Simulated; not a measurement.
# SrGa6, r2SCAN: a self-consistent calculation at fixed positions

Program: an electronic-structure code (development build), plane waves with its own PAW datasets. The cell is a known structure type with other elements put in, then strained and with its atoms displaced. It was generated, and needn't be a real material.

## Input

Lengths are in Å, energies in eV and positions fractional. Keys for the starting density, mixing and convergence are left out.

```yaml
crystal:
  lattice:
    - [5.276375, -0.069645, -0.104071]
    - [-0.069645, 5.258856, -0.074488]
    - [-0.104071, -0.074488, 5.238757]
  atoms:
    - { symbol: Sr, position: [0.999983, 0.973854, 0.997217] }
    - { symbol: Ga, position: [0.481006, 0.565946, 0.203246] }
    - { symbol: Ga, position: [0.550195, 0.500644, 0.807326] }
    - { symbol: Ga, position: [0.193962, 0.505173, 0.503489] }
    - { symbol: Ga, position: [0.80832, 0.515544, 0.527126] }
    - { symbol: Ga, position: [0.503428, 0.196105, 0.501271] }
    - { symbol: Ga, position: [0.555067, 0.783962, 0.496708] }
kpoints:
  mp_grid: { grid: [4, 4, 4], shift: [0.0, 0.5, 0.0] }
magnetization:
  spin_polarized: false
scf:
  occupations: { method: fermi_dirac }
  lower_state_search: "off"
hamiltonian:
  pseudopotentials: { kind: paw }
  xc: r2scan
basis:
  ecutwfc: 500
```

## Result

- Free energy: -26289.8329 eV per cell, -3755.6904 eV per atom (its zero depends on the PAW datasets)
- Energy extrapolated to zero smearing: -26289.8172 eV per cell
- Valence electrons: 88
- k-points at the start of the run: 32
- Spin: not polarised

Electrons near each atom are the smooth valence density's integral over a sphere (radii in Å: Sr 1.40, Ga 1.40). The spheres may overlap, only waves up to 11 Å⁻¹ are summed, and the values aren't ionic charges.

| Atom | Electrons |
|---|---|
| Sr 1 | 7.89 |
| Ga 2 | 13.23 |
| Ga 3 | 13.16 |
| Ga 4 | 12.90 |
| Ga 5 | 13.55 |
| Ga 6 | 12.73 |
| Ga 7 | 13.66 |

Long-wave Fourier components of the smooth valence density, as its integral over the cell times exp(-iG·r), in electrons:

| h k l | d, Å | Re | Im |
|---|---|---|---|
| 1 0 0 | 5.272 | -29.1 | 6.25 |
| 0 1 0 | 5.256 | -31.2 | 7.69 |
| 0 0 1 | 5.234 | -30.8 | 1.92 |
| 1 0 -1 | 3.791 | 17.5 | -4.28 |
| 1 -1 0 | 3.774 | 15.3 | 1.32 |
| 0 1 -1 | 3.764 | 9.98 | 2.97 |
| 1 1 0 | 3.672 | 8.46 | -3.59 |
| 0 1 1 | 3.656 | 17.5 | -1.96 |
| 1 0 1 | 3.642 | 6.34 | -1.18 |
| 1 1 -1 | 3.077 | 24.1 | -1.72 |
| 1 -1 -1 | 3.072 | 9.24 | -0.86 |
| 1 -1 1 | 3.050 | 26.7 | -0.56 |
| 1 1 1 | 2.940 | 25.4 | -3.38 |
| 2 0 0 | 2.636 | 21.1 | -8.57 |

This state isn't known to be the ground state.
